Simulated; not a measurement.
# SIr, HSE06: a self-consistent calculation at fixed positions

Program: an electronic-structure code (development build), plane waves with its own PAW datasets. The cell is a known structure type with other elements put in, at an estimated volume. It was generated, and needn't be a real material.

## Input

Lengths are in Å, energies in eV and positions fractional. Keys for the starting density, mixing and convergence are left out.

```yaml
crystal:
  lattice:
    - [0.0, 2.436999, 2.436999]
    - [2.436999, 0.0, 2.436999]
    - [2.436999, 2.436999, 0.0]
  atoms:
    - { symbol: S, position: [0.5, 0.5, 0.5] }
    - { symbol: Ir, position: [0.0, 0.0, 0.0], spin: 1.0 }
kpoints:
  mp_grid: { grid: [4, 4, 4], shift: [0, 0, 0] }
magnetization:
  spin_polarized: true
scf:
  occupations: { method: gaussian, width: 0.0284 }
hamiltonian:
  pseudopotentials: { kind: paw }
  xc: hse06
basis:
  ecutwfc: 420
```

## Result

The hybrid ran on the mesh above. Its free energy and density were then corrected to a 6×6×6 mesh, by adding the change that a PBE run showed between the two meshes.

- Free energy: -12838.8743 eV per cell, -6419.4372 eV per atom (its zero depends on the PAW datasets)
- Valence electrons: 23
- k-points at the start of the run: 8
- Spin: collinear, with every site's spin moment under 0.01 μB

Electrons near each atom are the smooth valence density's integral over a sphere (radii in Å: S 1.32, Ir 1.40). The spheres may overlap, only waves up to 11 Å⁻¹ are summed, and the values aren't ionic charges.

| Atom | Electrons |
|---|---|
| S 1 | 5.74 |
| Ir 2 | 16.17 |

Long-wave Fourier components of the smooth valence density, as its integral over the cell times exp(-iG·r), in electrons:

| h k l | d, Å | Re | Im |
|---|---|---|---|
| 0 0 1 | 2.814 | 7.09 | 0.00 |
| 0 1 0 | 2.814 | 7.09 | 0.00 |
| 1 0 0 | 2.814 | 7.09 | 0.00 |
| 1 1 1 | 2.814 | 7.09 | 0.00 |
| 0 1 1 | 2.437 | 9.43 | 0.00 |
| 1 0 1 | 2.437 | 9.43 | 0.00 |
| 1 1 0 | 2.437 | 9.43 | 0.00 |
| 1 2 1 | 1.723 | 4.49 | 0.00 |
| 2 1 1 | 1.723 | 4.49 | 0.00 |
| 0 1 -1 | 1.723 | 4.49 | 0.00 |
| 1 0 -1 | 1.723 | 4.49 | 0.00 |
| 1 1 2 | 1.723 | 4.49 | 0.00 |
| 1 -1 0 | 1.723 | 4.49 | 0.00 |
| 0 1 2 | 1.470 | 2.75 | 0.00 |

This state isn't known to be the ground state.
